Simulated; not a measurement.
# AgLi2Pb, PBE0: a self-consistent calculation at fixed positions

Program: an electronic-structure code (development build), plane waves with its own PAW datasets. The cell matches entry 1509444 of the Crystallography Open Database, at 1.030 times its volume per atom.

## Input

Lengths are in Å, energies in eV and positions fractional. Keys for the starting density, mixing and convergence are left out.

```yaml
crystal:
  lattice:
    - [0.0, 3.371675, 3.371675]
    - [3.371675, 0.0, 3.371675]
    - [3.371675, 3.371675, 0.0]
  atoms:
    - { symbol: Ag, position: [0.75, 0.75, 0.75] }
    - { symbol: Li, position: [0.25, 0.25, 0.25] }
    - { symbol: Pb, position: [0.0, 0.0, 0.0] }
    - { symbol: Li, position: [0.5, 0.5, 0.5] }
kpoints:
  mp_grid: { grid: [3, 3, 3], shift: [0, 0, 0] }
magnetization:
  spin_polarized: false
scf:
  occupations: { method: fermi_dirac }
hamiltonian:
  pseudopotentials: { kind: paw }
  xc: pbe0
basis:
  ecutwfc: 420
```

## Result

The hybrid ran on the mesh above. Its free energy and density were then corrected to a 5×5×5 mesh, by adding the change that a PBE run showed between the two meshes.

- Free energy: -19910.9641 eV per cell, -4977.7410 eV per atom (its zero depends on the PAW datasets)
- Valence electrons: 39
- k-points at the start of the run: 4
- Spin: not polarised

Electrons near each atom are the smooth valence density's integral over a sphere (radii in Å: Ag 1.40, Li 1.40, Pb 1.40). The spheres may overlap, only waves up to 11 Å⁻¹ are summed, and the values aren't ionic charges.

| Atom | Electrons |
|---|---|
| Ag 1 | 18.09 |
| Li 2 | 2.63 |
| Pb 3 | 12.10 |
| Li 4 | 2.57 |

Long-wave Fourier components of the smooth valence density, as the integral over the cell of the density times exp(-iG·r), in electrons:

| h k l | d, Å | Re | Im |
|---|---|---|---|
| 0 1 0 | 3.893 | 7.32 | 12.7 |
| 1 0 0 | 3.893 | 7.32 | 12.7 |
| 1 1 1 | 3.893 | 7.32 | -12.7 |
| 0 0 1 | 3.893 | 7.32 | 12.7 |
| 1 1 0 | 3.372 | -5.28 | 0.00 |
| 0 1 1 | 3.372 | -5.28 | 0.00 |
| 1 0 1 | 3.372 | -5.28 | 0.00 |
| 1 -1 0 | 2.384 | 19.1 | 0.00 |
| 0 1 -1 | 2.384 | 19.1 | 0.00 |
| 1 0 -1 | 2.384 | 19.1 | 0.00 |
| 1 2 1 | 2.384 | 19.1 | 0.00 |
| 2 1 1 | 2.384 | 19.1 | 0.00 |
| 1 1 2 | 2.384 | 19.1 | 0.00 |
| 0 2 1 | 2.033 | 2.86 | -7.04 |

This state isn't known to be the ground state.
